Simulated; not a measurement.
# O2CSiH4, r2SCAN50: a self-consistent calculation at fixed positions

Program: an electronic-structure code (development build), plane waves with its own PAW datasets. The system is an isolated atom, molecule or cluster in a periodic box.

## Input

Lengths are in Å, energies in eV and positions fractional. Keys for the starting density, mixing and convergence are left out.

```yaml
crystal:
  lattice:
    - [10.89852, 0.0, 0.0]
    - [0.0, 12.682578, 0.0]
    - [0.0, 0.0, 10.726353]
  atoms:
    - { symbol: O, position: [0.466158815, 0.66847066, 0.523240309] }
    - { symbol: C, position: [0.460204705, 0.598616681, 0.455068817] }
    - { symbol: O, position: [0.56538559, 0.528151506, 0.444509692] }
    - { symbol: Si, position: [0.532187157, 0.414314827, 0.525853818] }
    - { symbol: H, position: [0.385799782, 0.589061668, 0.391992189] }
    - { symbol: H, position: [0.614200218, 0.396428152, 0.608007811] }
    - { symbol: H, position: [0.511758087, 0.33152934, 0.452962954] }
    - { symbol: H, position: [0.417701872, 0.437007731, 0.596395677] }
kpoints:
  mp_grid: { grid: [1, 1, 1], shift: [0, 0, 0] }
magnetization:
  spin_polarized: false
scf:
  occupations: { method: fermi_dirac }
hamiltonian:
  pseudopotentials: { kind: paw }
  xc: r2scan50
basis:
  ecutwfc: 500
```

## Result

- Free energy: -2087.3569 eV per cell, -260.9196 eV per atom (its zero depends on the PAW datasets)
- Valence electrons: 24
- k-points at the start of the run: 1
- Spin: not polarised

Electrons near each atom are the smooth valence density's integral over a sphere (radii in Å: O 0.95, C 1.06, Si 1.40, H 0.66). The spheres may overlap, only waves up to 11 Å⁻¹ are summed, and the values aren't ionic charges.

| Atom | Electrons |
|---|---|
| O 1 | 6.10 |
| C 2 | 5.47 |
| O 3 | 5.91 |
| Si 4 | 4.83 |
| H 5 | 0.91 |
| H 6 | 0.88 |
| H 7 | 0.84 |
| H 8 | 0.74 |

Long-wave Fourier components of the smooth valence density, as its integral over the cell times exp(-iG·r), in electrons:

| h k l | d, Å | Re | Im |
|---|---|---|---|
| 0 1 0 | 12.683 | -17.9 | 5.37 |
| 1 0 0 | 10.899 | -21.6 | 0.59 |
| 0 0 1 | 10.726 | -21.7 | -1.24 |
| 1 1 0 | 8.266 | 18.1 | -6.34 |
| 1 -1 0 | 8.266 | 14.0 | 3.93 |
| 0 1 1 | 8.190 | 17.1 | -3.76 |
| 0 1 -1 | 8.190 | 15.1 | -6.76 |
| 1 0 1 | 7.645 | 19.9 | 0.68 |
| 1 0 -1 | 7.645 | 19.4 | -1.66 |
| 1 1 1 | 6.547 | -17.3 | 4.88 |
| 1 1 -1 | 6.547 | -15.3 | 7.34 |
| 1 -1 1 | 6.547 | -12.2 | -5.47 |
| 1 -1 -1 | 6.547 | -13.1 | -2.37 |
| 0 2 0 | 6.341 | 5.56 | -5.88 |

This state isn't known to be the ground state.
